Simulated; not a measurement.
# Ga2, HSE06: a self-consistent calculation at fixed positions

Program: an electronic-structure code (development build), plane waves with its own PAW datasets. The cell is a known structure type with other elements put in, then strained and with its atoms displaced. It was generated, and needn't be a real material.

## Input

Lengths are in Å, energies in eV and positions fractional. Keys for the starting density, mixing and convergence are left out.

```yaml
crystal:
  lattice:
    - [0.020953, 2.860931, 2.780174]
    - [2.808082, -0.016366, 2.817494]
    - [2.840662, 2.93083, -0.048946]
  atoms:
    - { symbol: Ga, position: [0.99443, 0.019888, 0.005068] }
    - { symbol: Ga, position: [0.2376, 0.31253, 0.15178] }
kpoints:
  mp_grid: { grid: [3, 3, 3], shift: [0, 0, 0] }
magnetization:
  spin_polarized: false
scf:
  occupations: { method: methfessel_paxton, width: 0.1303 }
hamiltonian:
  pseudopotentials: { kind: paw }
  xc: hse06
basis:
  ecutwfc: 420
```

## Result

The hybrid ran on the mesh above. Its free energy and density were then corrected to a 6×6×5 mesh, by adding the change that a PBE run showed between the two meshes.

- Free energy: -7565.8694 eV per cell, -3782.9347 eV per atom (its zero depends on the PAW datasets)
- Valence electrons: 26
- k-points at the start of the run: 14
- Spin: not polarised

Electrons near each atom are the smooth valence density's integral over a sphere (radii in Å: Ga 1.40). The spheres may overlap, only waves up to 11 Å⁻¹ are summed, and the values aren't ionic charges.

| Atom | Electrons |
|---|---|
| Ga 1 | 12.12 |
| Ga 2 | 12.12 |

Long-wave Fourier components of the smooth valence density, as its integral over the cell times exp(-iG·r), in electrons:

| h k l | d, Å | Re | Im |
|---|---|---|---|
| 0 0 1 | 3.344 | 15.2 | -8.14 |
| 0 1 0 | 3.294 | 5.77 | -9.92 |
| 1 1 1 | 3.269 | 6.54 | 7.85 |
| 1 0 0 | 3.238 | 10.1 | -9.05 |
| 1 0 1 | 2.903 | 2.07 | -5.69 |
| 1 1 0 | 2.822 | 0.40 | 1.93 |
| 0 1 1 | 2.813 | 0.11 | -3.33 |
| 0 1 -1 | 2.055 | 10.9 | -6.68 |
| 1 1 2 | 2.039 | 11.3 | 4.53 |
| 1 -1 0 | 2.002 | 13.0 | 4.24 |
| 1 0 -1 | 1.996 | 13.0 | -3.13 |
| 2 1 1 | 1.994 | 13.2 | 1.96 |
| 1 2 1 | 1.989 | 13.4 | -2.29 |
| 1 0 2 | 1.765 | 0.20 | 1.35 |

This state isn't known to be the ground state.
